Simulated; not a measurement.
# Tl2Ga2Se4, CAM-B3LYP: a self-consistent calculation at fixed positions

Program: an electronic-structure code (development build), plane waves with its own PAW datasets. The cell is strained, with displaced atoms. It was generated, and needn't be a real material.

## Input

Lengths are in Å, energies in eV and positions fractional. Keys for the starting density, mixing and convergence are left out.

```yaml
crystal:
  lattice:
    - [0.047295, -0.112172, 6.2618]
    - [4.055762, -4.017346, 3.230961]
    - [4.001401, 4.01028, -3.171609]
  atoms:
    - { symbol: Tl, position: [0.240649, 0.99844, 0.00796] }
    - { symbol: Tl, position: [0.748352, 0.008726, 0.011834] }
    - { symbol: Ga, position: [0.749821, 0.485517, 0.486033] }
    - { symbol: Ga, position: [0.23348, 0.536835, 0.519285] }
    - { symbol: Se, position: [0.641812, 0.475828, 0.813415] }
    - { symbol: Se, position: [0.142178, 0.199232, 0.454977] }
    - { symbol: Se, position: [0.373827, 0.515918, 0.208735] }
    - { symbol: Se, position: [0.834254, 0.796016, 0.484174] }
kpoints:
  mp_grid: { grid: [2, 2, 2], shift: [0, 0, 0] }
magnetization:
  spin_polarized: false
scf:
  occupations: { method: cold, width: 0.0192 }
hamiltonian:
  pseudopotentials: { kind: paw }
  xc: cam_b3lyp
basis:
  ecutwfc: 420
```

## Result

The hybrid ran on the mesh above. Its free energy and density were then corrected to a 4×3×3 mesh, by adding the change that a BLYP run showed between the two meshes.

- Free energy: -52473.5827 eV per cell, -6559.1978 eV per atom (its zero depends on the PAW datasets)
- Valence electrons: 116
- k-points at the start of the run: 8
- Spin: not polarised

Electrons near each atom are the smooth valence density's integral over a sphere (radii in Å: Tl 1.40, Ga 1.40, Se 1.40). The spheres may overlap, only waves up to 11 Å⁻¹ are summed, and the values aren't ionic charges.

| Atom | Electrons |
|---|---|
| Tl 1 | 11.18 |
| Tl 2 | 11.18 |
| Ga 3 | 12.64 |
| Ga 4 | 12.61 |
| Se 5 | 15.23 |
| Se 6 | 15.22 |
| Se 7 | 15.38 |
| Se 8 | 15.37 |

Long-wave Fourier components of the smooth valence density, as its integral over the cell times exp(-iG·r), in electrons:

| h k l | d, Å | Re | Im |
|---|---|---|---|
| 0 1 0 | 5.649 | -21.1 | 0.48 |
| 0 0 1 | 5.641 | -20.3 | -6.93 |
| 1 1 -1 | 4.996 | 9.16 | -2.35 |
| 1 1 0 | 4.978 | 7.43 | -2.05 |
| 1 0 -1 | 4.907 | -3.05 | 1.67 |
| 1 0 0 | 4.825 | -1.15 | 2.12 |
| 0 1 1 | 4.028 | 22.7 | -4.86 |
| 0 1 -1 | 3.956 | 21.5 | -0.57 |
| 1 2 0 | 3.155 | -43.5 | -1.84 |
| 1 2 -1 | 3.142 | 30.2 | -1.51 |
| 2 1 -1 | 3.129 | 11.0 | -3.20 |
| 1 1 -2 | 3.121 | -39.8 | 2.31 |
| 1 0 -2 | 3.116 | 35.4 | -0.40 |
| 1 1 1 | 3.109 | 28.0 | 1.62 |

This state isn't known to be the ground state.
